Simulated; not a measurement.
# Hg8I4O4, PBEsol: a self-consistent calculation at fixed positions

Program: an electronic-structure code (development build), plane waves with its own PAW datasets. The cell is a slab in vacuum. It was generated, and needn't be a real material.

## Input

Lengths are in Å, energies in eV and positions fractional. Keys for the starting density, mixing and convergence are left out.

```yaml
crystal:
  lattice:
    - [9.334418, 0.0, 0.0]
    - [-2.468514, -6.284284, 0.0]
    - [0.0, 0.0, 15.674026]
  atoms:
    - { symbol: Hg, position: [0.911108, 0.790634, 0.123116] }
    - { symbol: Hg, position: [0.195128, 0.926129, 0.088247] }
    - { symbol: Hg, position: [0.2698, 0.301297, 0.299268] }
    - { symbol: Hg, position: [0.006696, 0.174562, 0.329109] }
    - { symbol: Hg, position: [0.542857, 0.361929, 0.120085] }
    - { symbol: Hg, position: [0.55421, 0.86469, 0.092553] }
    - { symbol: Hg, position: [0.654692, 0.725263, 0.290216] }
    - { symbol: Hg, position: [0.624765, 0.199765, 0.330492] }
    - { symbol: I, position: [0.269114, 0.469686, 0.068199] }
    - { symbol: I, position: [0.836149, 0.253279, 0.129525] }
    - { symbol: I, position: [0.918115, 0.63853, 0.343605] }
    - { symbol: I, position: [0.365539, 0.851381, 0.281634] }
    - { symbol: O, position: [0.679262, 0.693836, 0.14807] }
    - { symbol: O, position: [0.440902, 0.067158, 0.066034] }
    - { symbol: O, position: [0.509534, 0.395604, 0.273426] }
    - { symbol: O, position: [0.766888, 0.024681, 0.347026] }
kpoints:
  mp_grid: { grid: [2, 3, 1], shift: [0.5, 0.5, 0.0] }
magnetization:
  spin_polarized: false
scf:
  occupations: { method: fermi_dirac }
hamiltonian:
  pseudopotentials: { kind: paw }
  xc: pbesol
basis:
  ecutwfc: 420
```

## Result

- Free energy: -141309.4174 eV per cell, -8831.8386 eV per atom (its zero depends on the PAW datasets)
- Energy extrapolated to zero smearing: -141309.4170 eV per cell
- Valence electrons: 252
- k-points at the start of the run: 3
- Spin: not polarised

Electrons near each atom are the smooth valence density's integral over a sphere (radii in Å: Hg 1.40, I 1.40, O 0.95). The spheres may overlap, only waves up to 11 Å⁻¹ are summed, and the values aren't ionic charges.

| Atom | Electrons |
|---|---|
| Hg 1 | 18.66 |
| Hg 2 | 18.58 |
| Hg 3 | 18.74 |
| Hg 4 | 18.75 |
| Hg 5 | 18.63 |
| Hg 6 | 18.66 |
| Hg 7 | 18.68 |
| Hg 8 | 18.61 |
| I 9 | 15.06 |
| I 10 | 15.07 |
| I 11 | 15.07 |
| I 12 | 15.09 |
| O 13 | 5.63 |
| O 14 | 5.60 |
| O 15 | 5.57 |
| O 16 | 5.59 |

Long-wave Fourier components of the smooth valence density, as its integral over the cell times exp(-iG·r), in electrons:

| h k l | d, Å | Re | Im |
|---|---|---|---|
| 0 0 1 | 15.674 | 50.4 | -187 |
| 1 0 0 | 8.688 | -24.4 | 15.9 |
| 0 0 2 | 7.837 | -50.2 | -29.2 |
| 1 0 1 | 7.599 | 1.31 | 5.70 |
| 1 0 -1 | 7.599 | -36.7 | -30.2 |
| 1 -1 0 | 6.302 | 17.5 | -4.19 |
| 0 1 0 | 6.284 | 14.4 | -2.73 |
| 1 -1 1 | 5.847 | -1.89 | -25.8 |
| 1 -1 -1 | 5.847 | 2.79 | 9.36 |
| 0 1 1 | 5.833 | 0.00 | 7.91 |
| 0 1 -1 | 5.833 | 9.84 | 25.6 |
| 1 0 2 | 5.819 | 2.51 | -0.30 |
| 1 0 -2 | 5.819 | 12.7 | -33.7 |
| 0 0 3 | 5.225 | 51.0 | -51.1 |

This state isn't known to be the ground state.
